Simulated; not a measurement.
# O4Au2InSe, a composed functional: a self-consistent calculation at fixed positions

Program: an electronic-structure code (development build), plane waves with its own PAW datasets. The cell is a crystal's, with a point defect. It was generated, and needn't be a real material.

## Input

Lengths are in Å, energies in eV and positions fractional. Keys for the starting density, mixing and convergence are left out.

```yaml
crystal:
  lattice:
    - [1.701235, 2.932842, -0.018397]
    - [-1.710117, 2.937971, 0.009097]
    - [-0.103261, -0.020167, 12.72132]
  atoms:
    - { symbol: O, position: [0.316202, 0.341445, 0.086217] }
    - { symbol: O, position: [0.667456, 0.675432, 0.586406] }
    - { symbol: O, position: [0.340049, 0.334275, 0.41968] }
    - { symbol: O, position: [0.673187, 0.660745, 0.916641] }
    - { symbol: Au, position: [0.331924, 0.327115, 0.248384] }
    - { symbol: Au, position: [0.665584, 0.66568, 0.752693] }
    - { symbol: In, position: [0.000508, 0.995536, 0.000551] }
    - { symbol: Se, position: [0.995086, 0.999183, 0.497497] }
kpoints:
  mp_grid: { grid: [6, 6, 2], shift: [0.5, 0.5, 0.0] }
magnetization:
  spin_polarized: false
scf:
  occupations: { method: cold, width: 0.2208 }
  lower_state_search: "off"
hamiltonian:
  pseudopotentials: { kind: paw }
  xc: { exchange: { rpbe: 0.17, slater: 0.83 }, correlation: pbe }
total_charge: 1
basis:
  ecutwfc: 420
```

## Result

- Free energy: -38687.5369 eV per cell, -4835.9421 eV per atom (its zero depends on the PAW datasets)
- Energy extrapolated to zero smearing: -38687.5312 eV per cell
- Valence electrons: 90
- k-points at the start of the run: 36
- Spin: not polarised

Electrons near each atom are the smooth valence density's integral over a sphere (radii in Å: O 0.95, Au 1.40, In 1.40, Se 1.40). The spheres may overlap, only waves up to 11 Å⁻¹ are summed, and the values aren't ionic charges.

| Atom | Electrons |
|---|---|
| O 1 | 5.53 |
| O 2 | 5.40 |
| O 3 | 5.42 |
| O 4 | 5.53 |
| Au 5 | 17.57 |
| Au 6 | 17.57 |
| In 7 | 11.42 |
| Se 8 | 14.52 |

Long-wave Fourier components of the smooth valence density, as its integral over the cell times exp(-iG·r), in electrons:

| h k l | d, Å | Re | Im |
|---|---|---|---|
| 0 0 1 | 12.720 | -2.53 | -0.18 |
| 0 0 2 | 6.360 | 2.66 | 0.27 |
| 0 0 3 | 4.240 | -4.55 | -0.65 |
| 0 0 4 | 3.180 | 34.1 | 0.74 |
| 0 1 0 | 2.953 | -1.95 | 0.15 |
| 1 0 0 | 2.945 | -1.66 | 0.18 |
| 1 1 0 | 2.935 | -2.71 | 0.30 |
| 0 1 1 | 2.885 | -30.6 | -0.27 |
| 1 0 -1 | 2.879 | 24.1 | 0.07 |
| 0 1 -1 | 2.869 | 22.9 | 0.76 |
| 1 1 -1 | 2.862 | -29.7 | -0.91 |
| 1 0 1 | 2.860 | -29.3 | -0.77 |
| 1 1 1 | 2.858 | 22.7 | -0.40 |
| 0 1 2 | 2.691 | 22.4 | 0.57 |

This state isn't known to be the ground state.
